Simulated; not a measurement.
# Ho8Sb4, r2SCAN: a self-consistent calculation at fixed positions

Program: an electronic-structure code (development build), plane waves with its own PAW datasets. The cell is a known structure type with other elements put in, at an estimated volume. It was generated, and needn't be a real material.

## Input

Lengths are in Å, energies in eV and positions fractional. Keys for the starting density, mixing and convergence are left out.

```yaml
crystal:
  lattice:
    - [7.309357, 0.0, 0.0]
    - [0.0, 5.396666, 0.0]
    - [0.0, 0.0, 10.037178]
  atoms:
    - { symbol: Ho, position: [0.03433, 0.25, 0.70169] }
    - { symbol: Ho, position: [0.46567, 0.75, 0.20169] }
    - { symbol: Ho, position: [0.53433, 0.25, 0.79831] }
    - { symbol: Ho, position: [0.96567, 0.75, 0.29831] }
    - { symbol: Sb, position: [0.22444, 0.25, 0.38657] }
    - { symbol: Sb, position: [0.27556, 0.75, 0.88657] }
    - { symbol: Sb, position: [0.72444, 0.25, 0.11343] }
    - { symbol: Sb, position: [0.77556, 0.75, 0.61343] }
    - { symbol: Ho, position: [0.1739, 0.25, 0.06482] }
    - { symbol: Ho, position: [0.3261, 0.75, 0.56482] }
    - { symbol: Ho, position: [0.6739, 0.25, 0.43518] }
    - { symbol: Ho, position: [0.8261, 0.75, 0.93518] }
kpoints:
  mp_grid: { grid: [3, 4, 2], shift: [0.5, 0.5, 0.0] }
magnetization:
  spin_polarized: false
scf:
  occupations: { method: fermi_dirac }
hamiltonian:
  pseudopotentials: { kind: paw }
  xc: r2scan
basis:
  ecutwfc: 500
```

## Result

- Free energy: -116630.0198 eV per cell, -9719.1683 eV per atom (its zero depends on the PAW datasets)
- Energy extrapolated to zero smearing: -116628.3994 eV per cell
- Valence electrons: 228
- k-points at the start of the run: 12 (the crystal's symmetry wasn't imposed)
- Spin: not polarised

Electrons near each atom are the smooth valence density's integral over a sphere (radii in Å: Ho 1.40, Sb 1.40). The spheres may overlap, only waves up to 11 Å⁻¹ are summed, and the values aren't ionic charges.

| Atom | Electrons |
|---|---|
| Ho 1 | 18.85 |
| Ho 2 | 18.85 |
| Ho 3 | 18.85 |
| Ho 4 | 18.85 |
| Sb 5 | 13.14 |
| Sb 6 | 13.14 |
| Sb 7 | 13.14 |
| Sb 8 | 13.14 |
| Ho 9 | 18.86 |
| Ho 10 | 18.86 |
| Ho 11 | 18.86 |
| Ho 12 | 18.86 |

Long-wave Fourier components of the smooth valence density, as its integral over the cell times exp(-iG·r), in electrons:

| h k l | d, Å | Re | Im |
|---|---|---|---|
| 1 0 1 | 5.909 | 3.40 | 0.00 |
| 1 0 -1 | 5.909 | 3.40 | 0.00 |
| 0 0 2 | 5.019 | -2.39 | 0.00 |
| 0 1 1 | 4.753 | 7.01 | 0.00 |
| 0 1 -1 | 4.753 | -7.01 | 0.00 |
| 1 0 2 | 4.137 | -6.11 | 0.00 |
| 1 0 -2 | 4.137 | 6.11 | 0.00 |
| 1 1 1 | 3.985 | -15.0 | 0.00 |
| 1 1 -1 | 3.985 | -14.9 | 0.00 |
| 1 -1 1 | 3.985 | 14.9 | 0.00 |
| 1 -1 -1 | 3.985 | 14.9 | 0.00 |
| 2 0 0 | 3.655 | -19.2 | 0.00 |
| 2 0 1 | 3.434 | -4.11 | 0.00 |
| 2 0 -1 | 3.434 | 4.12 | 0.00 |

This state isn't known to be the ground state.
